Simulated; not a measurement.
# Bi2S4, PBE: a self-consistent calculation at fixed positions

Program: an electronic-structure code (development build), plane waves with its own PAW datasets. The cell is a crystal's, with a point defect. It was generated, and needn't be a real material.

## Input

Lengths are in Å, energies in eV and positions fractional. Keys for the starting density, mixing and convergence are left out.

```yaml
crystal:
  lattice:
    - [3.945563, -0.010894, 0.022033]
    - [-1.982216, 3.417816, -0.007066]
    - [-1.905616, 1.15746, 12.570221]
  atoms:
    - { symbol: Bi, position: [0.966509, 0.969696, 0.002676] }
    - { symbol: Bi, position: [0.546947, 0.431058, 0.71258] }
    - { symbol: S, position: [0.162412, 0.88053, 0.416112] }
    - { symbol: S, position: [0.857605, 0.146632, 0.590287] }
    - { symbol: S, position: [0.335621, 0.731145, 0.858758] }
    - { symbol: S, position: [0.713623, 0.280717, 0.143665] }
kpoints:
  mp_grid: { grid: [5, 5, 2], shift: [0.0, 0.0, 0.0] }
magnetization:
  spin_polarized: false
scf:
  occupations: { method: fermi_dirac }
  lower_state_search: "off"
hamiltonian:
  pseudopotentials: { kind: paw }
  xc: pbe
basis:
  ecutwfc: 420
```

## Result

- Free energy: -28399.8176 eV per cell, -4733.3029 eV per atom (its zero depends on the PAW datasets)
- Energy extrapolated to zero smearing: -28399.7077 eV per cell
- Valence electrons: 54
- k-points at the start of the run: 26
- Spin: not polarised

Electrons near each atom are the smooth valence density's integral over a sphere (radii in Å: Bi 1.40, S 1.32). The spheres may overlap, only waves up to 11 Å⁻¹ are summed, and the values aren't ionic charges.

| Atom | Electrons |
|---|---|
| Bi 1 | 12.63 |
| Bi 2 | 12.69 |
| S 3 | 4.74 |
| S 4 | 5.13 |
| S 5 | 5.32 |
| S 6 | 5.05 |

Long-wave Fourier components of the smooth valence density, as its integral over the cell times exp(-iG·r), in electrons:

| h k l | d, Å | Re | Im |
|---|---|---|---|
| 0 0 1 | 12.579 | 8.32 | 13.7 |
| 0 0 2 | 6.290 | 3.69 | -6.22 |
| 0 0 3 | 4.193 | 10.5 | -8.24 |
| 1 -1 -1 | 3.407 | 4.99 | -4.46 |
| 0 1 0 | 3.398 | 3.76 | -2.39 |
| 1 0 0 | 3.397 | 1.39 | 4.55 |
| 1 -1 0 | 3.374 | 8.67 | -4.96 |
| 0 1 1 | 3.359 | 7.55 | -4.89 |
| 1 0 -1 | 3.347 | 6.69 | 10.3 |
| 1 0 1 | 3.216 | 5.26 | -6.84 |
| 1 -1 -2 | 3.210 | 3.82 | 7.46 |
| 0 1 -1 | 3.207 | 5.02 | 10.1 |
| 0 0 4 | 3.145 | 4.68 | 6.37 |
| 1 -1 1 | 3.128 | 5.08 | 7.75 |

This state isn't known to be the ground state.
